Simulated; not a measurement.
# Cr4As4, PBE +U: a self-consistent calculation at fixed positions

Program: an electronic-structure code (development build), plane waves with its own PAW datasets. The cell matches entry 9008929 of the Crystallography Open Database, at 1.028 times its volume per atom.

## Input

Lengths are in Å, energies in eV and positions fractional. Keys for the starting density, mixing and convergence are left out.

```yaml
crystal:
  lattice:
    - [6.279647, 0.0, 0.0]
    - [0.0, 5.79419, 0.0]
    - [0.0, 0.0, 3.518298]
  atoms:
    - { symbol: Cr, position: [0.19, 0.01, 0.25] }
    - { symbol: Cr, position: [0.81, 0.99, 0.75] }
    - { symbol: Cr, position: [0.69, 0.49, 0.75] }
    - { symbol: Cr, position: [0.31, 0.51, 0.25] }
    - { symbol: As, position: [0.58, 0.2, 0.25] }
    - { symbol: As, position: [0.42, 0.8, 0.75] }
    - { symbol: As, position: [0.08, 0.3, 0.75] }
    - { symbol: As, position: [0.92, 0.7, 0.25] }
kpoints:
  mp_grid: { grid: [3, 3, 5], shift: [0.0, 0.5, 0.5] }
magnetization:
  spin_polarized: false
scf:
  occupations: { method: fermi_dirac }
  lower_state_search: "off"
hamiltonian:
  pseudopotentials: { kind: paw }
  xc: pbe
  hubbard:
    projectors: all-electron-ortho-atomic
    sites: [{ species: As, l: p, u_eff: 5.26 }]
basis:
  ecutwfc: 420
```

## Result

- Free energy: -32920.8925 eV per cell, -4115.1116 eV per atom (its zero depends on the PAW datasets)
- Energy extrapolated to zero smearing: -32920.6986 eV per cell
- Valence electrons: 116
- k-points at the start of the run: 12
- Spin: not polarised

Electrons near each atom are the smooth valence density's integral over a sphere (radii in Å: Cr 1.40, As 1.40). The spheres may overlap, only waves up to 11 Å⁻¹ are summed, and the values aren't ionic charges.

| Atom | Electrons |
|---|---|
| Cr 1 | 13.40 |
| Cr 2 | 13.40 |
| Cr 3 | 13.40 |
| Cr 4 | 13.40 |
| As 5 | 14.29 |
| As 6 | 14.29 |
| As 7 | 14.29 |
| As 8 | 14.29 |

Eigenvalues of the Hubbard occupation matrices (for one spin):

- As 5 4p: 0.57 0.60 0.66
- As 6 4p: 0.57 0.60 0.66
- As 7 4p: 0.57 0.60 0.66
- As 8 4p: 0.57 0.60 0.66

Long-wave Fourier components of the smooth valence density, as its integral over the cell times exp(-iG·r), in electrons:

| h k l | d, Å | Re | Im |
|---|---|---|---|
| 1 1 0 | 4.258 | 3.51 | 0.00 |
| 1 -1 0 | 4.258 | 3.51 | 0.00 |
| 2 0 0 | 3.140 | -5.85 | 0.00 |
| 1 0 1 | 3.069 | -15.6 | 0.00 |
| 1 0 -1 | 3.069 | 15.6 | 0.00 |
| 0 2 0 | 2.897 | 4.27 | 0.00 |
| 2 1 0 | 2.761 | -31.9 | 0.00 |
| 2 -1 0 | 2.761 | 31.9 | 0.00 |
| 1 1 1 | 2.712 | 30.4 | 0.00 |
| 1 1 -1 | 2.712 | -30.4 | 0.00 |
| 1 -1 1 | 2.712 | -30.4 | 0.00 |
| 1 -1 -1 | 2.712 | 30.4 | 0.00 |
| 1 2 0 | 2.631 | 6.44 | 0.00 |
| 1 -2 0 | 2.631 | -6.44 | 0.00 |

This state isn't known to be the ground state.
